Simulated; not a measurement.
# V2O2, PBE: a self-consistent calculation at fixed positions

Program: an electronic-structure code (development build), plane waves with its own PAW datasets. The cell is a known structure type with other elements put in, at an estimated volume. It was generated, and needn't be a real material.

## Input

Lengths are in Å, energies in eV and positions fractional. Keys for the starting density, mixing and convergence are left out.

```yaml
crystal:
  lattice:
    - [4.44422158, 2.22211079, 2.22211079]
    - [2.22211079, 4.44422158, 2.22211079]
    - [2.22211079, 2.22211079, 4.44422158]
  atoms:
    - { symbol: V, position: [0.0, 0.0, 0.0], spin: 3.0 }
    - { symbol: V, position: [0.5, 0.5, 0.5], spin: -3.0 }
    - { symbol: O, position: [0.25, 0.25, 0.25] }
    - { symbol: O, position: [0.75, 0.75, 0.75] }
kpoints:
  mp_grid: { grid: [7, 7, 7], shift: [0.0, 0.0, 0.0] }
magnetization:
  spin_polarized: true
scf:
  occupations: { method: gaussian, width: 0.0103 }
hamiltonian:
  pseudopotentials: { kind: paw }
  xc: pbe
basis:
  ecutwfc: 420
```

## Result

- Free energy: -6960.7478 eV per cell, -1740.1870 eV per atom (its zero depends on the PAW datasets)
- Energy extrapolated to zero smearing: -6960.7478 eV per cell
- Valence electrons: 38
- k-points at the start of the run: 44
- Spin: collinear
- Total spin moment of the cell: about 0.0 μB

Electrons near each atom are the smooth valence density's integral over a sphere (radii in Å: V 1.40, O 0.95). The spheres may overlap, only waves up to 11 Å⁻¹ are summed, and the values aren't ionic charges. The spin moments are the program's own, from other spheres that don't overlap.

| Atom | Electrons | Spin moment, μB |
|---|---|---|
| V 1 | 12.14 | 2.13 |
| V 2 | 12.14 | -2.13 |
| O 3 | 5.68 | 0.00 |
| O 4 | 5.68 | 0.00 |

Long-wave Fourier components of the smooth valence density, as its integral over the cell times exp(-iG·r), in electrons:

| h k l | d, Å | Re | Im |
|---|---|---|---|
| 0 1 1 | 2.566 | 6.95 | 0.00 |
| 2 2 2 | 2.566 | 6.98 | 0.00 |
| 1 0 1 | 2.566 | 6.95 | 0.00 |
| 1 1 0 | 2.566 | 6.95 | 0.00 |
| 1 2 1 | 2.222 | 19.9 | 0.00 |
| 2 1 1 | 2.222 | 19.9 | 0.00 |
| 1 1 2 | 2.222 | 19.9 | 0.00 |
| 3 3 2 | 1.571 | 12.3 | 0.00 |
| 1 0 -1 | 1.571 | 12.2 | 0.00 |
| 1 -1 0 | 1.571 | 12.2 | 0.00 |
| 2 3 3 | 1.571 | 12.3 | 0.00 |
| 3 2 3 | 1.571 | 12.3 | 0.00 |
| 0 1 -1 | 1.571 | 12.2 | 0.00 |
| 1 3 2 | 1.340 | 3.30 | 0.00 |

This state isn't known to be the ground state.
